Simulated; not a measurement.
# Ru2Zn2S2O2, PBE: a self-consistent calculation at fixed positions

Program: an electronic-structure code (development build), plane waves with its own PAW datasets. The cell is a known structure type with other elements put in, at an estimated volume. It was generated, and needn't be a real material.

## Input

Lengths are in Å, energies in eV and positions fractional. Keys for the starting density, mixing and convergence are left out.

```yaml
crystal:
  lattice:
    - [3.51432042, 0.0, 0.0]
    - [1.75716021, -5.70098072, 0.0]
    - [0.0, 0.0, -5.4264008]
  atoms:
    - { symbol: Ru, position: [0.39205, 0.2159, 0.75], spin: 2, spin_axis: [-0.50007, 0.38818, 0.77411] }
    - { symbol: Ru, position: [0.60795, 0.7841, 0.25], spin: 2, spin_axis: [0.61686, 0.59929, -0.51023] }
    - { symbol: Zn, position: [0.09778, 0.80444, 0.75] }
    - { symbol: Zn, position: [0.90222, 0.19556, 0.25] }
    - { symbol: S, position: [0.69394, 0.61212, 0.75] }
    - { symbol: S, position: [0.30606, 0.38788, 0.25] }
    - { symbol: O, position: [0.0, 0.0, 0.0] }
    - { symbol: O, position: [0.0, 0.0, 0.5] }
kpoints:
  mp_grid: { grid: [5, 3, 4], shift: [0.5, 0.0, 0.5] }
magnetization:
  noncollinear: true
  spin_orbit: false
scf:
  occupations: { method: fermi_dirac }
hamiltonian:
  pseudopotentials: { kind: paw }
  xc: pbe
basis:
  ecutwfc: 420
```

## Result

- Free energy: -21325.4016 eV per cell, -2665.6752 eV per atom (its zero depends on the PAW datasets)
- Energy extrapolated to zero smearing: -21325.3244 eV per cell
- Valence electrons: 80
- k-points at the start of the run: 16
- Spin: spinor wavefunctions
- Total spin moment of the cell: about (0.0, 0.0, 0.0) μB

Electrons near each atom are the smooth valence density's integral over a sphere (radii in Å: Ru 1.40, Zn 1.40, S 1.32, O 0.95). The spheres may overlap, only waves up to 11 Å⁻¹ are summed, and the values aren't ionic charges. The spin moments are the program's own, under a smooth weight round each atom that overlaps its neighbours', so an atom can show some of a neighbour's spin and they needn't add up to the total.

| Atom | Electrons | Spin moment (x, y, z), μB |
|---|---|---|
| Ru 1 | 14.52 | -1.51, -0.28, 1.74 |
| Ru 2 | 14.52 | 1.51, 0.29, -1.74 |
| Zn 3 | 13.20 | -0.01, 0.00, 0.01 |
| Zn 4 | 13.20 | 0.01, 0.00, -0.01 |
| S 5 | 5.65 | 0.00, 0.00, 0.00 |
| S 6 | 5.65 | 0.00, 0.00, 0.00 |
| O 7 | 5.77 | 0.00, 0.00, 0.00 |
| O 8 | 5.77 | 0.00, 0.00, 0.00 |

Long-wave Fourier components of the smooth valence density, as its integral over the cell times exp(-iG·r), in electrons:

| h k l | d, Å | Re | Im |
|---|---|---|---|
| 0 1 0 | 5.701 | 16.7 | 0.00 |
| 0 1 1 | 3.930 | -0.09 | 0.00 |
| 0 1 -1 | 3.930 | 0.09 | 0.00 |
| 1 0 0 | 3.358 | 5.53 | 0.00 |
| 1 1 0 | 3.358 | 5.53 | 0.00 |
| 1 0 1 | 2.856 | 16.5 | 0.00 |
| 1 0 -1 | 2.856 | -16.5 | 0.00 |
| 1 1 1 | 2.856 | -16.5 | 0.00 |
| 1 1 -1 | 2.856 | 16.5 | 0.00 |
| 0 2 0 | 2.850 | -20.0 | 0.00 |
| 0 0 2 | 2.713 | -29.5 | 0.00 |
| 1 2 0 | 2.580 | 14.6 | 0.00 |
| 1 -1 0 | 2.580 | 14.6 | 0.00 |
| 0 2 1 | 2.523 | 0.76 | 0.00 |

This state isn't known to be the ground state.
